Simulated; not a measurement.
# Pd4Mo2, a composed functional: a self-consistent calculation at fixed positions

Program: an electronic-structure code (development build), plane waves with its own PAW datasets. The cell is a known structure type with other elements put in, then strained and with its atoms displaced. It was generated, and needn't be a real material.

## Input

Lengths are in Å, energies in eV and positions fractional. Keys for the starting density, mixing and convergence are left out.

```yaml
crystal:
  lattice:
    - [0.011159, 3.39799, 3.37109]
    - [3.352017, -0.013126, 3.395374]
    - [3.364692, 3.434949, -0.025801]
  atoms:
    - { symbol: Pd, position: [0.623517, 0.619274, 0.637571] }
    - { symbol: Pd, position: [0.132889, 0.597465, 0.630803] }
    - { symbol: Pd, position: [0.598951, 0.64169, 0.132604] }
    - { symbol: Pd, position: [0.605683, 0.154413, 0.639728] }
    - { symbol: Mo, position: [0.011336, 0.985303, 0.986563] }
    - { symbol: Mo, position: [0.246541, 0.24317, 0.272134] }
kpoints:
  mp_grid: { grid: [3, 3, 3], shift: [0, 0, 0] }
magnetization:
  spin_polarized: false
scf:
  occupations: { method: fermi_dirac, width: 0.0156 }
hamiltonian:
  pseudopotentials: { kind: paw }
  xc:
    exchange: pbe
    correlation: pbe
    exx: [{ coeff: 0.231, omega: 0.558 }, { coeff: 0.083 }]
basis:
  ecutwfc: 420
```

## Result

The hybrid ran on the mesh above. Its free energy and density were then corrected to a 5×5×5 mesh, by adding the change that a PBE run showed between the two meshes.

- Free energy: -37809.4720 eV per cell, -6301.5787 eV per atom (its zero depends on the PAW datasets)
- Valence electrons: 100
- k-points at the start of the run: 14
- Spin: not polarised

Electrons near each atom are the smooth valence density's integral over a sphere (radii in Å: Pd 1.40, Mo 1.40). The spheres may overlap, only waves up to 11 Å⁻¹ are summed, and the values aren't ionic charges.

| Atom | Electrons |
|---|---|
| Pd 1 | 18.35 |
| Pd 2 | 18.43 |
| Pd 3 | 18.28 |
| Pd 4 | 18.42 |
| Mo 5 | 12.66 |
| Mo 6 | 12.69 |

Long-wave Fourier components of the smooth valence density, as its integral over the cell times exp(-iG·r), in electrons:

| h k l | d, Å | Re | Im |
|---|---|---|---|
| 0 0 1 | 3.943 | -9.59 | 12.3 |
| 0 1 0 | 3.924 | -12.2 | 7.88 |
| 1 1 1 | 3.904 | -9.23 | -8.43 |
| 1 0 0 | 3.887 | -12.7 | 5.58 |
| 1 0 1 | 3.423 | -0.85 | 1.05 |
| 1 1 0 | 3.396 | 0.57 | -0.47 |
| 0 1 1 | 3.353 | 6.44 | 1.84 |
| 0 1 -1 | 2.429 | 11.4 | 5.61 |
| 1 1 2 | 2.404 | 11.1 | -0.56 |
| 2 1 1 | 2.393 | 11.4 | 1.06 |
| 1 -1 0 | 2.387 | 11.7 | 0.42 |
| 1 0 -1 | 2.386 | 11.2 | 0.98 |
| 1 2 1 | 2.385 | 11.5 | 5.58 |
| 1 0 2 | 2.071 | 16.7 | 15.7 |

This state isn't known to be the ground state.
